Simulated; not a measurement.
# Ho8Sb6, PBE: a self-consistent calculation at fixed positions

Program: an electronic-structure code (development build), plane waves with its own PAW datasets. The cell matches entry 2310913 of the Crystallography Open Database, at 0.987 times its volume per atom.

## Input

Lengths are in Å, energies in eV and positions fractional. Keys for the starting density, mixing and convergence are left out.

```yaml
crystal:
  lattice:
    - [-4.516701, 4.516701, 4.516701]
    - [4.516701, -4.516701, 4.516701]
    - [4.516701, 4.516701, -4.516701]
  atoms:
    - { symbol: Ho, position: [0.148, 0.148, 0.148] }
    - { symbol: Ho, position: [0.852, 0.5, 0.0] }
    - { symbol: Ho, position: [0.5, 0.0, 0.352] }
    - { symbol: Ho, position: [0.0, 0.852, 0.5] }
    - { symbol: Ho, position: [0.352, 0.5, 0.0] }
    - { symbol: Ho, position: [0.648, 0.648, 0.648] }
    - { symbol: Ho, position: [0.0, 0.352, 0.5] }
    - { symbol: Ho, position: [0.5, 0.0, 0.852] }
    - { symbol: Sb, position: [0.25, 0.625, 0.375] }
    - { symbol: Sb, position: [0.375, 0.25, 0.625] }
    - { symbol: Sb, position: [0.75, 0.875, 0.125] }
    - { symbol: Sb, position: [0.125, 0.75, 0.875] }
    - { symbol: Sb, position: [0.625, 0.375, 0.25] }
    - { symbol: Sb, position: [0.875, 0.125, 0.75] }
kpoints:
  mp_grid: { grid: [3, 3, 3], shift: [0.5, 0.5, 0.5] }
magnetization:
  spin_polarized: false
scf:
  occupations: { method: fermi_dirac }
  lower_state_search: "off"
hamiltonian:
  pseudopotentials: { kind: paw }
  xc: pbe
basis:
  ecutwfc: 420
```

## Result

- Free energy: -129457.8030 eV per cell, -9246.9859 eV per atom (its zero depends on the PAW datasets)
- Energy extrapolated to zero smearing: -129455.0824 eV per cell
- Valence electrons: 258
- k-points at the start of the run: 4
- Spin: not polarised

Electrons near each atom are the smooth valence density's integral over a sphere (radii in Å: Ho 1.40, Sb 1.40). The spheres may overlap, only waves up to 11 Å⁻¹ are summed, and the values aren't ionic charges.

| Atom | Electrons |
|---|---|
| Ho 1 | 19.01 |
| Ho 2 | 19.01 |
| Ho 3 | 19.01 |
| Ho 4 | 19.01 |
| Ho 5 | 19.01 |
| Ho 6 | 19.01 |
| Ho 7 | 19.01 |
| Ho 8 | 19.01 |
| Sb 9 | 13.36 |
| Sb 10 | 13.36 |
| Sb 11 | 13.36 |
| Sb 12 | 13.36 |
| Sb 13 | 13.36 |
| Sb 14 | 13.36 |

Long-wave Fourier components of the smooth valence density, as its integral over the cell times exp(-iG·r), in electrons:

| h k l | d, Å | Re | Im |
|---|---|---|---|
| 0 1 1 | 3.688 | -18.6 | 0.09 |
| 0 1 -2 | 3.688 | -18.6 | 0.09 |
| 0 2 -1 | 3.688 | 18.6 | 0.09 |
| 1 0 1 | 3.688 | -18.6 | 0.09 |
| 1 0 -2 | 3.688 | 18.6 | -0.09 |
| 1 1 0 | 3.688 | -18.6 | 0.09 |
| 1 1 -2 | 3.688 | 18.6 | -0.09 |
| 1 -2 0 | 3.688 | -18.6 | 0.09 |
| 1 -2 1 | 3.688 | 18.6 | -0.09 |
| 2 0 -1 | 3.688 | -18.6 | -0.09 |
| 2 -1 0 | 3.688 | 18.6 | 0.09 |
| 2 -1 -1 | 3.688 | 18.6 | 0.09 |
| 0 0 2 | 3.194 | 21.8 | 0.00 |
| 0 2 0 | 3.194 | 21.8 | 0.00 |

This state isn't known to be the ground state.
